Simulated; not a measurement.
# PbK2S10, PBE: a self-consistent calculation at fixed positions

Program: an electronic-structure code (development build), plane waves with its own PAW datasets. The cell is a known structure type with other elements put in, then strained and with its atoms displaced. It was generated, and needn't be a real material.

## Input

Lengths are in Å, energies in eV and positions fractional. Keys for the starting density, mixing and convergence are left out.

```yaml
crystal:
  lattice:
    - [2.334241, -5.782908, -0.053655]
    - [0.063354, 3.304075, -5.159819]
    - [6.460913, 5.743416, -0.075077]
  atoms:
    - { symbol: Pb, position: [0.978919, 0.99344, 0.994207] }
    - { symbol: K, position: [0.212801, 0.800081, 0.611589] }
    - { symbol: K, position: [0.810002, 0.20407, 0.395206] }
    - { symbol: S, position: [0.395234, 0.580964, 0.21157] }
    - { symbol: S, position: [0.599177, 0.393646, 0.788257] }
    - { symbol: S, position: [0.327315, 0.667167, 0.002373] }
    - { symbol: S, position: [0.656587, 0.341798, 0.990062] }
    - { symbol: S, position: [0.287663, 0.26128, 0.309444] }
    - { symbol: S, position: [0.747172, 0.714593, 0.316918] }
    - { symbol: S, position: [0.288998, 0.712442, 0.317978] }
    - { symbol: S, position: [0.723211, 0.75883, 0.680398] }
    - { symbol: S, position: [0.721607, 0.290047, 0.691478] }
    - { symbol: S, position: [0.259017, 0.280549, 0.685334] }
kpoints:
  mp_grid: { grid: [4, 4, 3], shift: [0.0, 0.0, 0.5] }
magnetization:
  spin_polarized: false
scf:
  occupations: { method: fermi_dirac }
  lower_state_search: "off"
hamiltonian:
  pseudopotentials: { kind: paw }
  xc: pbe
basis:
  ecutwfc: 420
```

## Result

- Free energy: -23993.6838 eV per cell, -1845.6680 eV per atom (its zero depends on the PAW datasets)
- Energy extrapolated to zero smearing: -23993.6829 eV per cell
- Valence electrons: 92
- k-points at the start of the run: 26
- Spin: not polarised

Electrons near each atom are the smooth valence density's integral over a sphere (radii in Å: Pb 1.40, K 1.40, S 1.32). The spheres may overlap, only waves up to 11 Å⁻¹ are summed, and the values aren't ionic charges.

| Atom | Electrons |
|---|---|
| Pb 1 | 11.74 |
| K 2 | 7.91 |
| K 3 | 7.91 |
| S 4 | 7.90 |
| S 5 | 7.93 |
| S 6 | 6.11 |
| S 7 | 6.23 |
| S 8 | 6.09 |
| S 9 | 5.63 |
| S 10 | 5.79 |
| S 11 | 5.68 |
| S 12 | 6.01 |
| S 13 | 5.74 |

Long-wave Fourier components of the smooth valence density, as its integral over the cell times exp(-iG·r), in electrons:

| h k l | d, Å | Re | Im |
|---|---|---|---|
| 0 0 1 | 7.874 | 0.37 | 0.98 |
| 1 0 0 | 5.341 | -0.89 | 0.91 |
| 1 -1 -1 | 5.202 | -1.78 | 0.64 |
| 0 1 0 | 5.170 | -1.14 | 0.03 |
| 0 1 1 | 4.935 | 7.04 | 1.45 |
| 1 0 -1 | 4.871 | 7.50 | 1.02 |
| 1 -1 0 | 4.859 | 7.42 | 1.31 |
| 1 0 1 | 4.075 | -1.29 | 0.93 |
| 1 -1 -2 | 3.959 | -0.08 | 0.95 |
| 0 0 2 | 3.937 | -2.68 | 1.01 |
| 0 1 -1 | 3.891 | -0.58 | -1.10 |
| 0 1 2 | 3.605 | 21.1 | 0.95 |
| 1 -1 1 | 3.535 | 21.0 | -0.84 |
| 1 0 -2 | 3.503 | 20.8 | 0.53 |

This state isn't known to be the ground state.
